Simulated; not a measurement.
# Br12GeK4, r2SCAN: a self-consistent calculation at fixed positions

Program: an electronic-structure code (development build), plane waves with its own PAW datasets. The cell is a crystal's, with a point defect. It was generated, and needn't be a real material.

## Input

Lengths are in Å, energies in eV and positions fractional. Keys for the starting density, mixing and convergence are left out.

```yaml
crystal:
  lattice:
    - [-5.1416, 10.186901, 4.896548]
    - [4.957819, -0.12685, 4.966467]
    - [4.880184, 4.98735, -0.049215]
  atoms:
    - { symbol: Br, position: [0.377555, 0.63017, 0.229938] }
    - { symbol: Br, position: [0.881427, 0.118765, 0.237262] }
    - { symbol: Br, position: [0.121408, 0.858316, 0.258723] }
    - { symbol: Br, position: [0.655907, 0.358899, 0.28015] }
    - { symbol: Br, position: [0.125431, 0.858168, 0.77224] }
    - { symbol: Br, position: [0.619667, 0.376126, 0.741524] }
    - { symbol: Br, position: [0.360587, 0.629194, 0.780233] }
    - { symbol: Br, position: [0.866922, 0.121482, 0.762856] }
    - { symbol: Br, position: [0.141293, 0.382209, 0.704314] }
    - { symbol: Br, position: [0.613702, 0.894461, 0.767806] }
    - { symbol: Br, position: [0.395685, 0.092748, 0.234124] }
    - { symbol: Br, position: [0.871503, 0.609355, 0.291723] }
    - { symbol: Ge, position: [0.249694, 0.745341, 0.496452] }
    - { symbol: K, position: [0.140604, 0.416766, 0.217174] }
    - { symbol: K, position: [0.644035, 0.902646, 0.227309] }
    - { symbol: K, position: [0.374535, 0.109003, 0.76525] }
    - { symbol: K, position: [0.877611, 0.617917, 0.727442] }
kpoints:
  mp_grid: { grid: [2, 3, 3], shift: [0.0, 0.5, 0.5] }
magnetization:
  spin_polarized: false
scf:
  occupations: { method: methfessel_paxton, width: 0.0614 }
  lower_state_search: "off"
hamiltonian:
  pseudopotentials: { kind: paw }
  xc: r2scan
total_charge: -2
basis:
  ecutwfc: 500
```

## Result

- Free energy: -43995.0770 eV per cell, -2587.9457 eV per atom (its zero depends on the PAW datasets)
- Energy extrapolated to zero smearing: -43995.0761 eV per cell
- Valence electrons: 136
- k-points at the start of the run: 10
- Spin: not polarised

Electrons near each atom are the smooth valence density's integral over a sphere (radii in Å: Br 1.40, Ge 1.40, K 1.40). The spheres may overlap, only waves up to 11 Å⁻¹ are summed, and the values aren't ionic charges.

| Atom | Electrons |
|---|---|
| Br 1 | 6.18 |
| Br 2 | 6.03 |
| Br 3 | 6.16 |
| Br 4 | 6.02 |
| Br 5 | 6.16 |
| Br 6 | 6.03 |
| Br 7 | 6.17 |
| Br 8 | 6.03 |
| Br 9 | 6.20 |
| Br 10 | 6.04 |
| Br 11 | 6.15 |
| Br 12 | 6.05 |
| Ge 13 | 13.00 |
| K 14 | 7.84 |
| K 15 | 7.82 |
| K 16 | 7.83 |
| K 17 | 7.83 |

Long-wave Fourier components of the smooth valence density, as its integral over the cell times exp(-iG·r), in electrons:

| h k l | d, Å | Re | Im |
|---|---|---|---|
| 1 0 0 | 11.628 | 0.01 | -12.8 |
| 1 0 1 | 6.064 | -1.49 | 7.57 |
| 0 1 0 | 6.047 | 0.18 | 14.3 |
| 0 1 1 | 5.930 | 6.09 | -11.2 |
| 1 -1 0 | 5.867 | -21.0 | 0.83 |
| 2 0 0 | 5.814 | -16.8 | 0.66 |
| 0 0 1 | 5.749 | -10.0 | -0.17 |
| 1 1 1 | 5.674 | -8.71 | -0.51 |
| 2 0 1 | 5.069 | 5.37 | 2.58 |
| 1 1 0 | 4.973 | 5.50 | 5.23 |
| 1 -1 -1 | 4.963 | 3.49 | 3.07 |
| 2 -1 0 | 4.686 | 4.19 | 11.7 |
| 1 0 -1 | 4.559 | -4.48 | 9.63 |
| 2 1 1 | 4.542 | 2.66 | 9.39 |

This state isn't known to be the ground state.
